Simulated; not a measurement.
# Lu2Br2O2, a composed functional: a self-consistent calculation at fixed positions

Program: an electronic-structure code (development build), plane waves with its own PAW datasets. The cell is a slab in vacuum. It was generated, and needn't be a real material.

## Input

Lengths are in Å, energies in eV and positions fractional. Keys for the starting density, mixing and convergence are left out.

```yaml
crystal:
  lattice:
    - [8.375504, 0.0, 0.0]
    - [-0.023572, -3.774095, 0.0]
    - [0.0, 0.0, 18.8924426]
  atoms:
    - { symbol: Lu, position: [0.363581, 0.75792, 0.5496998] }
    - { symbol: Lu, position: [0.636433, 0.254637, 0.4521535] }
    - { symbol: Br, position: [0.167192, 0.246752, 0.45213182] }
    - { symbol: Br, position: [0.828205, 0.75559, 0.54997826] }
    - { symbol: O, position: [0.502343, 0.245269, 0.55008465] }
    - { symbol: O, position: [0.502643, 0.745226, 0.44991535] }
kpoints:
  mp_grid: { grid: [2, 5, 1], shift: [0.0, 0.5, 0.0] }
magnetization:
  spin_polarized: false
scf:
  occupations: { method: fermi_dirac, width: 0.1388 }
  lower_state_search: "off"
hamiltonian:
  pseudopotentials: { kind: paw }
  xc: { exchange: { slater: 0.43, b88: 0.57 }, correlation: pbe }
efield:
  axis: 3
  dipole_correction: true
basis:
  ecutwfc: 420
```

## Result

- Free energy: -35821.8120 eV per cell, -5970.3020 eV per atom (its zero depends on the PAW datasets)
- Energy extrapolated to zero smearing: -35821.8105 eV per cell
- Valence electrons: 76
- k-points at the start of the run: 6
- Spin: not polarised

Electrons near each atom are the smooth valence density's integral over a sphere (radii in Å: Lu 1.40, Br 1.40, O 0.95). The spheres may overlap, only waves up to 11 Å⁻¹ are summed, and the values aren't ionic charges.

| Atom | Electrons |
|---|---|
| Lu 1 | 22.87 |
| Lu 2 | 22.92 |
| Br 3 | 6.02 |
| Br 4 | 6.02 |
| O 5 | 5.65 |
| O 6 | 5.65 |

Long-wave Fourier components of the smooth valence density, as the integral over the cell of the density times exp(-iG·r), in electrons:

| h k l | d, Å | Re | Im |
|---|---|---|---|
| 0 0 1 | 18.892 | -71.6 | 0.36 |
| 0 0 2 | 9.446 | 59.2 | -0.59 |
| 1 0 0 | 8.375 | -36.1 | 0.29 |
| 1 0 1 | 7.657 | 40.9 | -0.48 |
| 1 0 -1 | 7.657 | 27.3 | -0.15 |
| 0 0 3 | 6.298 | -41.3 | 0.61 |
| 1 0 2 | 6.267 | -41.6 | 0.65 |
| 1 0 -2 | 6.267 | -15.6 | 0.08 |
| 1 0 3 | 5.033 | 38.2 | -0.76 |
| 1 0 -3 | 5.033 | 2.48 | -0.12 |
| 0 0 4 | 4.723 | 21.2 | -0.42 |
| 2 0 0 | 4.188 | 0.38 | -0.48 |
| 1 0 4 | 4.114 | -31.5 | 0.79 |
| 1 0 -4 | 4.114 | 10.4 | 0.27 |

This state isn't known to be the ground state.
